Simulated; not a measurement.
# Ag6Te4Rb2, PBE: a self-consistent calculation at fixed positions

Program: an electronic-structure code (development build), plane waves with its own PAW datasets. The cell is strained, with displaced atoms. It was generated, and needn't be a real material.

## Input

Lengths are in Å, energies in eV and positions fractional. Keys for the starting density, mixing and convergence are left out.

```yaml
crystal:
  lattice:
    - [0.007073, 4.643222, -0.049667]
    - [8.826125, -2.308172, 0.004391]
    - [3.629759, 0.096222, -8.478783]
  atoms:
    - { symbol: Ag, position: [0.623287, 0.407215, 0.517212] }
    - { symbol: Ag, position: [0.277096, 0.639811, 0.422279] }
    - { symbol: Te, position: [0.574654, 0.013326, 0.809892] }
    - { symbol: Te, position: [0.474149, 0.957593, 0.251722] }
    - { symbol: Te, position: [0.234985, 0.413285, 0.304021] }
    - { symbol: Te, position: [0.807794, 0.566877, 0.691619] }
    - { symbol: Ag, position: [0.096221, 0.108584, 0.623357] }
    - { symbol: Ag, position: [0.983337, 0.863932, 0.422095] }
    - { symbol: Rb, position: [0.08534, 0.274818, 0.938751] }
    - { symbol: Rb, position: [0.873487, 0.728637, 0.046373] }
    - { symbol: Ag, position: [0.607688, 0.169151, 0.402682] }
    - { symbol: Ag, position: [0.447392, 0.852646, 0.630292] }
kpoints:
  mp_grid: { grid: [4, 3, 2], shift: [0.0, 0.0, 0.5] }
magnetization:
  spin_polarized: false
scf:
  occupations: { method: fermi_dirac }
  lower_state_search: "off"
hamiltonian:
  pseudopotentials: { kind: paw }
  xc: pbe
basis:
  ecutwfc: 420
```

## Result

- Free energy: -80001.2131 eV per cell, -6666.7678 eV per atom (its zero depends on the PAW datasets)
- Energy extrapolated to zero smearing: -80001.2119 eV per cell
- Valence electrons: 196
- k-points at the start of the run: 12
- Spin: not polarised

Electrons near each atom are the smooth valence density's integral over a sphere (radii in Å: Ag 1.40, Te 1.40, Rb 1.40). The spheres may overlap, only waves up to 11 Å⁻¹ are summed, and the values aren't ionic charges.

| Atom | Electrons |
|---|---|
| Ag 1 | 18.14 |
| Ag 2 | 18.16 |
| Te 3 | 14.20 |
| Te 4 | 14.25 |
| Te 5 | 14.15 |
| Te 6 | 14.17 |
| Ag 7 | 18.01 |
| Ag 8 | 18.16 |
| Rb 9 | 7.46 |
| Rb 10 | 7.47 |
| Ag 11 | 18.04 |
| Ag 12 | 18.04 |

Long-wave Fourier components of the smooth valence density, as its integral over the cell times exp(-iG·r), in electrons:

| h k l | d, Å | Re | Im |
|---|---|---|---|
| 0 0 1 | 8.469 | -79.3 | 0.01 |
| 0 1 0 | 8.109 | 19.2 | 5.85 |
| 0 1 1 | 7.532 | 1.98 | 6.28 |
| 0 1 -1 | 4.958 | 2.41 | -11.2 |
| 0 1 2 | 4.568 | -6.65 | -3.23 |
| 1 -1 0 | 4.470 | -18.9 | -4.40 |
| 1 0 0 | 4.457 | -20.5 | -2.92 |
| 0 2 1 | 4.397 | 10.7 | 5.56 |
| 0 0 2 | 4.234 | 6.34 | 14.7 |
| 1 0 1 | 4.172 | -5.46 | 9.60 |
| 1 -1 -1 | 4.106 | -2.22 | 8.26 |
| 0 2 0 | 4.054 | 16.2 | 6.70 |
| 1 -1 1 | 3.816 | 10.6 | 20.2 |
| 0 2 2 | 3.766 | -32.9 | -4.17 |

This state isn't known to be the ground state.
